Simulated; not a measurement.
# Pb4Mg4Sr2, PBEsol: a self-consistent calculation at fixed positions

Program: an electronic-structure code (development build), plane waves with its own PAW datasets. The cell is a known structure type with other elements put in, then strained and with its atoms displaced. It was generated, and needn't be a real material.

## Input

Lengths are in Å, energies in eV and positions fractional. Keys for the starting density, mixing and convergence are left out.

```yaml
crystal:
  lattice:
    - [5.009747, 0.095861, -0.042046]
    - [0.095861, 5.156362, 0.021821]
    - [-0.101836, 0.052851, 12.183749]
  atoms:
    - { symbol: Pb, position: [0.978908, 0.512749, 0.832877] }
    - { symbol: Pb, position: [0.527001, 0.048124, 0.129173] }
    - { symbol: Mg, position: [0.024087, 0.981043, 0.995252] }
    - { symbol: Mg, position: [0.509882, 0.48364, 0.001487] }
    - { symbol: Mg, position: [0.98432, 0.518188, 0.606628] }
    - { symbol: Mg, position: [0.531481, 0.974252, 0.375599] }
    - { symbol: Sr, position: [0.996751, 0.507128, 0.25652] }
    - { symbol: Sr, position: [0.559834, 0.973558, 0.731251] }
    - { symbol: Pb, position: [0.030893, 0.983989, 0.523886] }
    - { symbol: Pb, position: [0.635896, 0.456325, 0.496778] }
kpoints:
  mp_grid: { grid: [4, 4, 2], shift: [0.5, 0.0, 0.5] }
magnetization:
  spin_polarized: false
scf:
  occupations: { method: fermi_dirac }
  lower_state_search: "off"
hamiltonian:
  pseudopotentials: { kind: paw }
  xc: pbesol
basis:
  ecutwfc: 420
```

## Result

- Free energy: -61652.8819 eV per cell, -6165.2882 eV per atom (its zero depends on the PAW datasets)
- Energy extrapolated to zero smearing: -61652.8265 eV per cell
- Valence electrons: 116
- k-points at the start of the run: 16
- Spin: not polarised

Electrons near each atom are the smooth valence density's integral over a sphere (radii in Å: Pb 1.40, Mg 1.40, Sr 1.40). The spheres may overlap, only waves up to 11 Å⁻¹ are summed, and the values aren't ionic charges.

| Atom | Electrons |
|---|---|
| Pb 1 | 12.12 |
| Pb 2 | 12.15 |
| Mg 3 | 8.75 |
| Mg 4 | 8.79 |
| Mg 5 | 9.45 |
| Mg 6 | 8.84 |
| Sr 7 | 7.94 |
| Sr 8 | 7.98 |
| Pb 9 | 12.18 |
| Pb 10 | 12.28 |

Long-wave Fourier components of the smooth valence density, as its integral over the cell times exp(-iG·r), in electrons:

| h k l | d, Å | Re | Im |
|---|---|---|---|
| 0 0 1 | 12.182 | -7.32 | 3.00 |
| 0 0 2 | 6.091 | 20.9 | -5.21 |
| 0 1 0 | 5.153 | -0.28 | -0.30 |
| 1 0 0 | 5.007 | 4.13 | 14.0 |
| 0 1 1 | 4.762 | -2.16 | -13.8 |
| 0 1 -1 | 4.731 | 5.44 | 10.4 |
| 1 0 -1 | 4.659 | -4.49 | -23.5 |
| 1 0 1 | 4.603 | -6.65 | 9.75 |
| 0 0 3 | 4.061 | -7.86 | -0.48 |
| 0 1 2 | 3.952 | -0.74 | -9.25 |
| 0 1 -2 | 3.917 | 6.00 | 3.57 |
| 1 0 -2 | 3.900 | 0.02 | 0.30 |
| 1 0 2 | 3.836 | -0.95 | 3.29 |
| 1 1 0 | 3.661 | -11.6 | -0.42 |

This state isn't known to be the ground state.
